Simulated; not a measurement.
# Ta4P, PBE: a self-consistent calculation at fixed positions

Program: an electronic-structure code (development build), plane waves with its own PAW datasets. The system is an isolated atom, molecule or cluster in a periodic box.

## Input

Lengths are in Å, energies in eV and positions fractional. Keys for the starting density, mixing and convergence are left out.

```yaml
crystal:
  lattice:
    - [13.875366, 0.0, 0.0]
    - [0.0, 13.875366, 0.0]
    - [0.0, 0.0, 13.875366]
  atoms:
    - { symbol: Ta, position: [0.379858059, 0.379858059, 0.5] }
    - { symbol: P, position: [0.5, 0.5, 0.5] }
    - { symbol: Ta, position: [0.620141941, 0.379858059, 0.5] }
    - { symbol: Ta, position: [0.379858059, 0.620141941, 0.5] }
    - { symbol: Ta, position: [0.620141941, 0.620141941, 0.5] }
kpoints:
  mp_grid: { grid: [1, 1, 1], shift: [0.0, 0.0, 0.0] }
magnetization:
  spin_polarized: true
scf:
  occupations: { method: fermi_dirac }
hamiltonian:
  pseudopotentials: { kind: paw }
  xc: pbe
basis:
  ecutwfc: 420
```

## Result

- Free energy: -40462.7713 eV per cell, -8092.5543 eV per atom (its zero depends on the PAW datasets)
- Energy extrapolated to zero smearing: -40462.6158 eV per cell
- Valence electrons: 57
- k-points at the start of the run: 1 (the crystal's symmetry wasn't imposed)
- Spin: collinear
- Total spin moment of the cell: about 3.0 μB

Electrons near each atom are the smooth valence density's integral over a sphere (radii in Å: Ta 1.40, P 1.39). The spheres may overlap, only waves up to 11 Å⁻¹ are summed, and the values aren't ionic charges. The spin moments are the program's own, from other spheres that don't overlap.

| Atom | Electrons | Spin moment, μB |
|---|---|---|
| Ta 1 | 10.90 | 0.83 |
| P 2 | 5.22 | -0.04 |
| Ta 3 | 10.92 | -1.03 |
| Ta 4 | 10.90 | 0.83 |
| Ta 5 | 10.90 | 0.83 |

Long-wave Fourier components of the smooth valence density, as its integral over the cell times exp(-iG·r), in electrons:

| h k l | d, Å | Re | Im |
|---|---|---|---|
| 0 0 1 | 13.875 | -54.7 | 0.00 |
| 0 1 0 | 13.875 | -41.3 | -0.01 |
| 1 0 0 | 13.875 | -41.3 | 0.01 |
| 0 1 1 | 9.811 | 39.7 | 0.01 |
| 0 1 -1 | 9.811 | 39.7 | 0.01 |
| 1 0 1 | 9.811 | 39.7 | -0.01 |
| 1 0 -1 | 9.811 | 39.7 | -0.01 |
| 1 1 0 | 9.811 | 30.2 | 0.00 |
| 1 -1 0 | 9.811 | 30.2 | 0.00 |
| 1 1 1 | 8.011 | -29.1 | 0.00 |
| 1 1 -1 | 8.011 | -29.1 | 0.00 |
| 1 -1 1 | 8.011 | -29.0 | 0.01 |
| 1 -1 -1 | 8.011 | -29.0 | 0.01 |
| 0 0 2 | 6.938 | 48.5 | 0.00 |

This state isn't known to be the ground state.
